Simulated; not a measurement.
# Pd3Mo3P3, PBE: a self-consistent calculation at fixed positions

Program: an electronic-structure code (development build), plane waves with its own PAW datasets. The cell is disordered. It was generated, and needn't be a real material.

## Input

Lengths are in Å, energies in eV and positions fractional. Keys for the starting density, mixing and convergence are left out.

```yaml
crystal:
  lattice:
    - [5.338109, -0.079945, -0.4836]
    - [-0.94921, 5.684932, -0.443007]
    - [0.100926, -0.979041, 4.503739]
  atoms:
    - { symbol: Pd, position: [0.571375, 0.124259, 0.363053] }
    - { symbol: Pd, position: [0.677052, 0.575151, 0.950682] }
    - { symbol: Pd, position: [0.073617, 0.098273, 0.493111] }
    - { symbol: Mo, position: [0.440862, 0.546015, 0.417845] }
    - { symbol: Mo, position: [0.985917, 0.292, 0.055498] }
    - { symbol: Mo, position: [0.991544, 0.655668, 0.571679] }
    - { symbol: P, position: [0.706428, 0.936486, 0.709335] }
    - { symbol: P, position: [0.433947, 0.178521, 0.850601] }
    - { symbol: P, position: [0.380485, 0.820754, 0.91615] }
kpoints:
  mp_grid: { grid: [4, 4, 4], shift: [0.5, 0.5, 0.5] }
magnetization:
  spin_polarized: false
scf:
  occupations: { method: fermi_dirac }
  lower_state_search: "off"
hamiltonian:
  pseudopotentials: { kind: paw }
  xc: pbe
basis:
  ecutwfc: 420
```

## Result

- Free energy: -38050.0518 eV per cell, -4227.7835 eV per atom (its zero depends on the PAW datasets)
- Energy extrapolated to zero smearing: -38049.9425 eV per cell
- Valence electrons: 111
- k-points at the start of the run: 32
- Spin: not polarised

Electrons near each atom are the smooth valence density's integral over a sphere (radii in Å: Pd 1.40, Mo 1.40, P 1.39). The spheres may overlap, only waves up to 11 Å⁻¹ are summed, and the values aren't ionic charges.

| Atom | Electrons |
|---|---|
| Pd 1 | 17.78 |
| Pd 2 | 17.80 |
| Pd 3 | 17.62 |
| Mo 4 | 12.90 |
| Mo 5 | 12.75 |
| Mo 6 | 12.85 |
| P 7 | 5.76 |
| P 8 | 5.44 |
| P 9 | 5.51 |

Long-wave Fourier components of the smooth valence density, as its integral over the cell times exp(-iG·r), in electrons:

| h k l | d, Å | Re | Im |
|---|---|---|---|
| 0 1 0 | 5.427 | -4.05 | -9.69 |
| 1 0 0 | 5.244 | -1.63 | 10.7 |
| 0 0 1 | 4.384 | -15.1 | -4.35 |
| 1 -1 0 | 4.211 | 8.79 | -2.85 |
| 0 1 -1 | 4.066 | -2.24 | 6.68 |
| 1 0 -1 | 3.580 | -2.78 | 5.59 |
| 1 1 0 | 3.445 | 1.06 | -11.8 |
| 1 -1 1 | 3.274 | 5.39 | 8.42 |
| 1 0 1 | 3.182 | -5.56 | 21.1 |
| 1 1 -1 | 3.156 | -12.3 | -18.5 |
| 0 1 1 | 2.995 | -28.1 | -2.04 |
| 1 -1 -1 | 2.845 | -6.97 | -4.49 |
| 0 2 0 | 2.713 | 6.37 | -35.1 |
| 0 2 -1 | 2.703 | -2.97 | 21.5 |

This state isn't known to be the ground state.
